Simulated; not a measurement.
# Zr2Rb2Br6, a composed functional: a self-consistent calculation at fixed positions

Program: an electronic-structure code (development build), plane waves with its own PAW datasets. The cell is a known structure type with other elements put in, then strained and with its atoms displaced. It was generated, and needn't be a real material.

## Input

Lengths are in Å, energies in eV and positions fractional. Keys for the starting density, mixing and convergence are left out.

```yaml
crystal:
  lattice:
    - [7.358972, 0.054719, -0.067185]
    - [-3.632098, 6.485635, -0.009571]
    - [-0.056955, -0.042251, 6.474757]
  atoms:
    - { symbol: Zr, position: [0.998053, 0.970492, 0.968925] }
    - { symbol: Zr, position: [0.03222, 0.027914, 0.498365] }
    - { symbol: Rb, position: [0.27667, 0.60843, 0.756064] }
    - { symbol: Rb, position: [0.718154, 0.36125, 0.267698] }
    - { symbol: Br, position: [0.177485, 0.310759, 0.246765] }
    - { symbol: Br, position: [0.856504, 0.206811, 0.760754] }
    - { symbol: Br, position: [0.682543, 0.839771, 0.213322] }
    - { symbol: Br, position: [0.82585, 0.634624, 0.743943] }
    - { symbol: Br, position: [0.239823, 0.861587, 0.276165] }
    - { symbol: Br, position: [0.315967, 0.12981, 0.785369] }
kpoints:
  mp_grid: { grid: [3, 3, 3], shift: [0.0, 0.0, 0.0] }
magnetization:
  spin_polarized: false
scf:
  occupations: { method: fermi_dirac }
  lower_state_search: "off"
hamiltonian:
  pseudopotentials: { kind: paw }
  xc: { exchange: { slater: 0.82, b88: 0.18 }, correlation: pbesol }
basis:
  ecutwfc: 420
```

## Result

- Free energy: -30594.8235 eV per cell, -3059.4824 eV per atom (its zero depends on the PAW datasets)
- Energy extrapolated to zero smearing: -30594.6817 eV per cell
- Valence electrons: 84
- k-points at the start of the run: 14
- Spin: not polarised

Electrons near each atom are the smooth valence density's integral over a sphere (radii in Å: Zr 1.40, Rb 1.40, Br 1.40). The spheres may overlap, only waves up to 11 Å⁻¹ are summed, and the values aren't ionic charges.

| Atom | Electrons |
|---|---|
| Zr 1 | 10.28 |
| Zr 2 | 10.17 |
| Rb 3 | 7.44 |
| Rb 4 | 7.42 |
| Br 5 | 6.18 |
| Br 6 | 6.09 |
| Br 7 | 6.11 |
| Br 8 | 6.10 |
| Br 9 | 6.05 |
| Br 10 | 6.28 |

Long-wave Fourier components of the smooth valence density, as its integral over the cell times exp(-iG·r), in electrons:

| h k l | d, Å | Re | Im |
|---|---|---|---|
| 0 1 0 | 6.512 | 15.8 | -2.40 |
| 0 0 1 | 6.474 | 1.21 | 1.97 |
| 1 0 0 | 6.446 | 21.7 | -3.25 |
| 1 -1 0 | 6.367 | 15.5 | -2.26 |
| 0 1 -1 | 4.621 | 2.30 | 4.49 |
| 1 0 -1 | 4.619 | -4.10 | -2.89 |
| 0 1 1 | 4.562 | -0.18 | 0.98 |
| 1 -1 -1 | 4.560 | 2.15 | -0.20 |
| 1 -1 1 | 4.519 | 0.66 | 1.26 |
| 1 0 1 | 4.518 | 2.73 | 6.35 |
| 1 1 0 | 3.763 | 14.1 | -6.31 |
| 1 -2 0 | 3.715 | 16.9 | -2.94 |
| 2 -1 0 | 3.679 | 16.9 | -1.44 |
| 1 1 -1 | 3.282 | 2.38 | 2.85 |

This state isn't known to be the ground state.
